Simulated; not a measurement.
# FeAlF5, r2SCAN +U: a self-consistent calculation at fixed positions

Program: an electronic-structure code (development build), plane waves with its own PAW datasets. The cell is strained, with displaced atoms. It was generated, and needn't be a real material.

## Input

Lengths are in Å, energies in eV and positions fractional. Keys for the starting density, mixing and convergence are left out.

```yaml
crystal:
  lattice:
    - [0.003486, 0.007643, 3.605535]
    - [3.775621, -3.117022, 1.799743]
    - [3.768985, 3.113249, -1.792464]
  atoms:
    - { symbol: Fe, position: [0.991872, 0.010191, 0.007938] }
    - { symbol: Al, position: [0.980679, 0.508449, 0.486084] }
    - { symbol: F, position: [0.991218, 0.732824, 0.745004] }
    - { symbol: F, position: [0.987694, 0.236991, 0.261954] }
    - { symbol: F, position: [0.488998, 0.509168, 0.480343] }
    - { symbol: F, position: [0.703301, 0.791176, 0.197444] }
    - { symbol: F, position: [0.304802, 0.210791, 0.793201] }
kpoints:
  mp_grid: { grid: [6, 4, 4], shift: [0.5, 0.5, 0.5] }
magnetization:
  spin_polarized: true
scf:
  occupations: { method: fermi_dirac, width: 0.012 }
hamiltonian:
  pseudopotentials: { kind: paw }
  xc: r2scan
  hubbard:
    projectors: all-electron-ortho-atomic
    sites: [{ species: Fe, l: d, u_eff: 5.25 }]
basis:
  ecutwfc: 500
```

## Result

- Free energy: -9082.1810 eV per cell, -1297.4544 eV per atom (its zero depends on the PAW datasets)
- Energy extrapolated to zero smearing: -9082.1810 eV per cell
- Valence electrons: 54
- k-points at the start of the run: 48
- Spin: collinear
- Total spin moment of the cell: about 4.0 μB

Electrons near each atom are the smooth valence density's integral over a sphere (radii in Å: Fe 1.40, Al 1.40, F 0.96). The spheres may overlap, only waves up to 11 Å⁻¹ are summed, and the values aren't ionic charges. The spin moments are the program's own, from other spheres that don't overlap.

| Atom | Electrons | Spin moment, μB |
|---|---|---|
| Fe 1 | 15.33 | 3.31 |
| Al 2 | 4.30 | 0.00 |
| F 3 | 6.80 | 0.02 |
| F 4 | 6.84 | 0.04 |
| F 5 | 6.86 | 0.00 |
| F 6 | 6.81 | 0.03 |
| F 7 | 6.78 | 0.03 |

Eigenvalues of the Hubbard occupation matrices (spin up; spin down):

- Fe 1 3d: 0.99 1.00 1.00 1.00 1.00; 0.03 0.03 0.03 0.08 0.99

Long-wave Fourier components of the smooth valence density, as its integral over the cell times exp(-iG·r), in electrons:

| h k l | d, Å | Re | Im |
|---|---|---|---|
| 0 1 0 | 4.810 | 8.79 | -0.44 |
| 0 0 1 | 4.805 | 8.93 | -1.40 |
| 0 1 1 | 3.772 | 19.2 | -1.62 |
| 1 1 0 | 3.256 | 5.46 | 0.24 |
| 1 0 -1 | 3.251 | 4.67 | 1.40 |
| 1 0 0 | 3.127 | 14.0 | 1.09 |
| 0 1 -1 | 3.119 | 18.9 | 0.40 |
| 1 1 -1 | 3.116 | 14.7 | 3.27 |
| 1 1 1 | 2.409 | -7.68 | -2.58 |
| 1 -1 -1 | 2.406 | -7.03 | 1.86 |
| 0 2 0 | 2.405 | -3.18 | -3.55 |
| 1 2 0 | 2.405 | -5.86 | -2.92 |
| 0 0 2 | 2.402 | -2.87 | 0.14 |
| 1 0 -2 | 2.400 | -6.92 | 1.54 |

This state isn't known to be the ground state.
